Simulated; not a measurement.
# Tl4Se4, r2SCAN: a self-consistent calculation at fixed positions

Program: an electronic-structure code (development build), plane waves with its own PAW datasets. The cell is a slab in vacuum. It was generated, and needn't be a real material.

## Input

Lengths are in Å, energies in eV and positions fractional. Keys for the starting density, mixing and convergence are left out.

```yaml
crystal:
  lattice:
    - [6.805924, 0.0, 0.0]
    - [-3.081065, 6.083731, 0.0]
    - [0.0, 0.0, 14.074913]
  atoms:
    - { symbol: Tl, position: [0.048996, 0.089352, 0.129901] }
    - { symbol: Tl, position: [0.598243, 0.62595, 0.129527] }
    - { symbol: Tl, position: [0.320382, 0.820074, 0.340307] }
    - { symbol: Tl, position: [0.871536, 0.341597, 0.341118] }
    - { symbol: Se, position: [0.57681, 0.075001, 0.061965] }
    - { symbol: Se, position: [0.798652, 0.896599, 0.33535] }
    - { symbol: Se, position: [0.055137, 0.572062, 0.194504] }
    - { symbol: Se, position: [0.371443, 0.209632, 0.341462] }
kpoints:
  mp_grid: { grid: [3, 3, 1], shift: [0.5, 0.5, 0.0] }
magnetization:
  spin_polarized: false
scf:
  occupations: { method: gaussian, width: 0.0398 }
  lower_state_search: "off"
hamiltonian:
  pseudopotentials: { kind: paw }
  xc: r2scan
basis:
  ecutwfc: 500
```

## Result

- Free energy: -67745.5109 eV per cell, -8468.1889 eV per atom (its zero depends on the PAW datasets)
- Energy extrapolated to zero smearing: -67745.5068 eV per cell
- Valence electrons: 116
- k-points at the start of the run: 5
- Spin: not polarised

Electrons near each atom are the smooth valence density's integral over a sphere (radii in Å: Tl 1.40, Se 1.40). The spheres may overlap, only waves up to 11 Å⁻¹ are summed, and the values aren't ionic charges.

| Atom | Electrons |
|---|---|
| Tl 1 | 11.12 |
| Tl 2 | 11.11 |
| Tl 3 | 11.25 |
| Tl 4 | 11.22 |
| Se 5 | 14.69 |
| Se 6 | 14.78 |
| Se 7 | 14.93 |
| Se 8 | 14.88 |

Long-wave Fourier components of the smooth valence density, as its integral over the cell times exp(-iG·r), in electrons:

| h k l | d, Å | Re | Im |
|---|---|---|---|
| 0 0 1 | 14.075 | 7.03 | -86.6 |
| 0 0 2 | 7.037 | -24.7 | 4.61 |
| 0 1 0 | 6.084 | 15.5 | -3.00 |
| 1 0 0 | 6.072 | -0.73 | 6.27 |
| 1 -1 0 | 5.804 | -9.70 | 1.21 |
| 0 1 1 | 5.584 | 2.55 | -5.46 |
| 0 1 -1 | 5.584 | 0.26 | 5.84 |
| 1 0 1 | 5.575 | -3.01 | -0.43 |
| 1 0 -1 | 5.575 | -6.02 | 12.6 |
| 1 -1 1 | 5.366 | -2.67 | 8.87 |
| 1 -1 -1 | 5.366 | -3.50 | -1.00 |
| 0 0 3 | 4.692 | 24.6 | -23.3 |
| 0 1 2 | 4.602 | 17.0 | 1.47 |
| 0 1 -2 | 4.602 | 6.25 | -17.2 |

This state isn't known to be the ground state.
